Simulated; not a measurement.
# Pd6Gd6Zn6, a composed functional: a self-consistent calculation at fixed positions

Program: an electronic-structure code (development build), plane waves with its own PAW datasets. The cell is disordered. It was generated, and needn't be a real material.

## Input

Lengths are in Å, energies in eV and positions fractional. Keys for the starting density, mixing and convergence are left out.

```yaml
crystal:
  lattice:
    - [7.684331, 0.491951, -0.236267]
    - [0.855776, 6.086853, -0.105052]
    - [1.117487, -0.178807, 8.771122]
  atoms:
    - { symbol: Pd, position: [0.71934, 0.105073, 0.588209] }
    - { symbol: Pd, position: [0.3569, 0.078662, 0.67833] }
    - { symbol: Pd, position: [0.172401, 0.877912, 0.228471] }
    - { symbol: Pd, position: [0.011488, 0.059661, 0.731325] }
    - { symbol: Gd, position: [0.855238, 0.226875, 0.047197] }
    - { symbol: Gd, position: [0.271799, 0.746055, 0.89815] }
    - { symbol: Gd, position: [0.037051, 0.679028, 0.512355] }
    - { symbol: Gd, position: [0.277615, 0.244202, 0.043691] }
    - { symbol: Gd, position: [0.398948, 0.308836, 0.391284] }
    - { symbol: Gd, position: [0.596459, 0.656127, 0.561641] }
    - { symbol: Pd, position: [0.606125, 0.997109, 0.865587] }
    - { symbol: Pd, position: [0.511059, 0.539801, 0.1238] }
    - { symbol: Zn, position: [0.738833, 0.789983, 0.091005] }
    - { symbol: Zn, position: [0.491621, 0.863877, 0.291967] }
    - { symbol: Zn, position: [0.651332, 0.53994, 0.860683] }
    - { symbol: Zn, position: [0.900099, 0.731315, 0.838008] }
    - { symbol: Zn, position: [0.039991, 0.269143, 0.342589] }
    - { symbol: Zn, position: [0.121814, 0.407461, 0.770936] }
kpoints:
  mp_grid: { grid: [3, 3, 2], shift: [0.5, 0.0, 0.5] }
magnetization:
  spin_polarized: false
scf:
  occupations: { method: fermi_dirac }
  lower_state_search: "off"
hamiltonian:
  pseudopotentials: { kind: paw }
  xc: { exchange: rpw86, correlation: lda }
basis:
  ecutwfc: 420
```

## Result

- Free energy: -119493.0945 eV per cell, -6638.5053 eV per atom (its zero depends on the PAW datasets)
- Energy extrapolated to zero smearing: -119492.5817 eV per cell
- Valence electrons: 288
- k-points at the start of the run: 9
- Spin: not polarised

Electrons near each atom are the smooth valence density's integral over a sphere (radii in Å: Pd 1.40, Gd 1.40, Zn 1.40). The spheres may overlap, only waves up to 11 Å⁻¹ are summed, and the values aren't ionic charges.

| Atom | Electrons |
|---|---|
| Pd 1 | 17.23 |
| Pd 2 | 17.38 |
| Pd 3 | 17.32 |
| Pd 4 | 17.42 |
| Gd 5 | 15.88 |
| Gd 6 | 15.96 |
| Gd 7 | 15.91 |
| Gd 8 | 15.98 |
| Gd 9 | 15.96 |
| Gd 10 | 15.91 |
| Pd 11 | 17.41 |
| Pd 12 | 17.52 |
| Zn 13 | 11.40 |
| Zn 14 | 11.49 |
| Zn 15 | 11.48 |
| Zn 16 | 11.64 |
| Zn 17 | 11.26 |
| Zn 18 | 11.58 |

Long-wave Fourier components of the smooth valence density, as its integral over the cell times exp(-iG·r), in electrons:

| h k l | d, Å | Re | Im |
|---|---|---|---|
| 0 0 1 | 8.797 | 17.4 | 25.9 |
| 1 0 0 | 7.506 | -15.0 | -8.72 |
| 1 0 1 | 6.016 | -23.0 | 16.7 |
| 0 1 0 | 6.015 | 23.4 | 4.55 |
| 1 0 -1 | 5.447 | 13.5 | -8.91 |
| 1 1 0 | 5.250 | -4.86 | -8.63 |
| 0 1 -1 | 5.059 | -2.91 | -13.0 |
| 0 1 1 | 4.877 | -5.35 | 23.1 |
| 1 1 1 | 4.581 | -2.61 | -32.2 |
| 1 1 -1 | 4.439 | 23.9 | 0.30 |
| 0 0 2 | 4.399 | -4.43 | -5.36 |
| 1 -1 0 | 4.284 | 19.3 | 8.49 |
| 1 -1 1 | 3.988 | 7.98 | -1.22 |
| 1 0 2 | 3.973 | 3.35 | 32.7 |

A later search on this cell and these settings reached a state 1.6 meV per atom lower, so the state above isn't the ground state.
